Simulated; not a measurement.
# TlCs2F6Bi, a composed functional: a self-consistent calculation at fixed positions

Program: an electronic-structure code (development build), plane waves with its own PAW datasets. The cell is a slab in vacuum. It was generated, and needn't be a real material.

## Input

Lengths are in Å, energies in eV and positions fractional. Keys for the starting density, mixing and convergence are left out.

```yaml
crystal:
  lattice:
    - [7.081519, 0.0, 0.0]
    - [3.619042, 6.096771, 0.0]
    - [0.0, 0.0, 21.33226333]
  atoms:
    - { symbol: Tl, position: [0.865231, 0.752485, 0.60154252] }
    - { symbol: Cs, position: [0.508585, 0.418188, 0.53164418] }
    - { symbol: Cs, position: [0.813095, 0.766066, 0.39845749] }
    - { symbol: F, position: [0.466692, 0.960659, 0.52870021] }
    - { symbol: F, position: [0.281325, 0.264869, 0.40556015] }
    - { symbol: F, position: [0.847083, 0.256435, 0.40761971] }
    - { symbol: F, position: [0.011446, 0.941928, 0.52606397] }
    - { symbol: F, position: [0.003791, 0.410311, 0.52586205] }
    - { symbol: F, position: [0.311831, 0.795973, 0.40829977] }
    - { symbol: Bi, position: [0.167675, 0.098599, 0.46351141] }
kpoints:
  mp_grid: { grid: [3, 3, 1], shift: [0.0, 0.5, 0.0] }
magnetization:
  spin_polarized: false
scf:
  occupations: { method: fermi_dirac, width: 0.0545 }
  lower_state_search: "off"
hamiltonian:
  pseudopotentials: { kind: paw }
  xc: { exchange: r2scan, correlation: pbe }
efield:
  axis: 3
  dipole_correction: true
  amplitude: 0.18
basis:
  ecutwfc: 500
```

## Result

- Free energy: -40102.2485 eV per cell, -4010.2248 eV per atom (its zero depends on the PAW datasets)
- Energy extrapolated to zero smearing: -40102.2485 eV per cell
- Valence electrons: 88
- k-points at the start of the run: 5
- Spin: not polarised

Electrons near each atom are the smooth valence density's integral over a sphere (radii in Å: Tl 1.40, Cs 1.40, F 0.96, Bi 1.40). The spheres may overlap, only waves up to 11 Å⁻¹ are summed, and the values aren't ionic charges.

| Atom | Electrons |
|---|---|
| Tl 1 | 11.08 |
| Cs 2 | 6.67 |
| Cs 3 | 6.67 |
| F 4 | 6.71 |
| F 5 | 6.73 |
| F 6 | 6.70 |
| F 7 | 6.71 |
| F 8 | 6.71 |
| F 9 | 6.72 |
| Bi 10 | 12.60 |

Long-wave Fourier components of the smooth valence density, as its integral over the cell times exp(-iG·r), in electrons:

| h k l | d, Å | Re | Im |
|---|---|---|---|
| 0 0 1 | 21.332 | -78.4 | -7.46 |
| 0 0 2 | 10.666 | 53.8 | 11.6 |
| 0 0 3 | 7.111 | -23.9 | -10.6 |
| 1 1 0 | 6.158 | -10.2 | -9.91 |
| 0 1 0 | 6.097 | 13.3 | 0.28 |
| 1 0 0 | 6.090 | 16.1 | -5.66 |
| 1 1 1 | 5.916 | -0.32 | 7.32 |
| 1 1 -1 | 5.916 | 16.5 | 13.8 |
| 0 1 1 | 5.862 | -20.3 | -1.12 |
| 0 1 -1 | 5.862 | -5.01 | 4.43 |
| 1 0 1 | 5.856 | -21.4 | 8.07 |
| 1 0 -1 | 5.856 | -6.56 | 5.66 |
| 0 0 4 | 5.333 | -0.60 | 4.41 |
| 1 1 2 | 5.333 | 11.2 | -6.49 |

This state isn't known to be the ground state.
